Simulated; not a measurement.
# CsCdCl3Pb3Sr, a composed functional: a self-consistent calculation at fixed positions

Program: an electronic-structure code (development build), plane waves with its own PAW datasets. The cell is a stack of two films. It was generated, and needn't be a real material.

## Input

Lengths are in Å, energies in eV and positions fractional. Keys for the starting density, mixing and convergence are left out.

```yaml
crystal:
  lattice:
    - [4.849202, -0.000851, -0.02353]
    - [0.000851, -4.945849, 0.045034]
    - [-0.050799, -0.097223, 10.561959]
  atoms:
    - { symbol: Cs, position: [0.48767, 0.393891, 0.125369] }
    - { symbol: Cd, position: [0.98534, 0.855843, 0.349552] }
    - { symbol: Cl, position: [0.999541, 0.902583, 0.124804] }
    - { symbol: Cl, position: [0.974926, 0.344612, 0.380468] }
    - { symbol: Cl, position: [0.541002, 0.809531, 0.350297] }
    - { symbol: Pb, position: [0.441278, 0.374667, 0.645441] }
    - { symbol: Pb, position: [0.495129, 0.893398, 0.839203] }
    - { symbol: Pb, position: [0.966248, 0.375702, 0.86596] }
    - { symbol: Sr, position: [0.955733, 0.897941, 0.619496] }
kpoints:
  mp_grid: { grid: [4, 4, 2], shift: [0.5, 0.0, 0.5] }
magnetization:
  spin_polarized: false
scf:
  occupations: { method: fermi_dirac, width: 0.056 }
  lower_state_search: "off"
hamiltonian:
  pseudopotentials: { kind: paw }
  xc: { exchange: r2scan, correlation: pbe }
basis:
  ecutwfc: 500
```

## Result

- Free energy: -56523.0099 eV per cell, -6280.3344 eV per atom (its zero depends on the PAW datasets)
- Energy extrapolated to zero smearing: -56522.9968 eV per cell
- Valence electrons: 102
- k-points at the start of the run: 16
- Spin: not polarised

Electrons near each atom are the smooth valence density's integral over a sphere (radii in Å: Cs 1.40, Cd 1.40, Cl 1.28, Pb 1.40, Sr 1.40). The spheres may overlap, only waves up to 11 Å⁻¹ are summed, and the values aren't ionic charges.

| Atom | Electrons |
|---|---|
| Cs 1 | 6.72 |
| Cd 2 | 19.08 |
| Cl 3 | 6.32 |
| Cl 4 | 6.33 |
| Cl 5 | 6.45 |
| Pb 6 | 12.07 |
| Pb 7 | 12.05 |
| Pb 8 | 11.98 |
| Sr 9 | 8.08 |

Long-wave Fourier components of the smooth valence density, as its integral over the cell times exp(-iG·r), in electrons:

| h k l | d, Å | Re | Im |
|---|---|---|---|
| 0 0 1 | 10.560 | -8.52 | 1.84 |
| 0 0 2 | 5.280 | -15.3 | 18.6 |
| 0 1 0 | 4.945 | 8.16 | 9.08 |
| 1 0 0 | 4.849 | 13.0 | 3.33 |
| 0 1 1 | 4.510 | 9.54 | -15.7 |
| 0 1 -1 | 4.447 | -18.9 | 1.42 |
| 1 0 -1 | 4.423 | -10.6 | 16.7 |
| 1 0 1 | 4.391 | -4.80 | -17.3 |
| 0 1 2 | 3.643 | -17.0 | 4.04 |
| 1 0 -2 | 3.589 | 8.81 | -17.2 |
| 0 1 -2 | 3.577 | 8.90 | -14.0 |
| 1 0 2 | 3.554 | -4.26 | 17.2 |
| 0 0 3 | 3.520 | 10.8 | -1.44 |
| 1 1 0 | 3.463 | 5.38 | 9.49 |

This state isn't known to be the ground state.
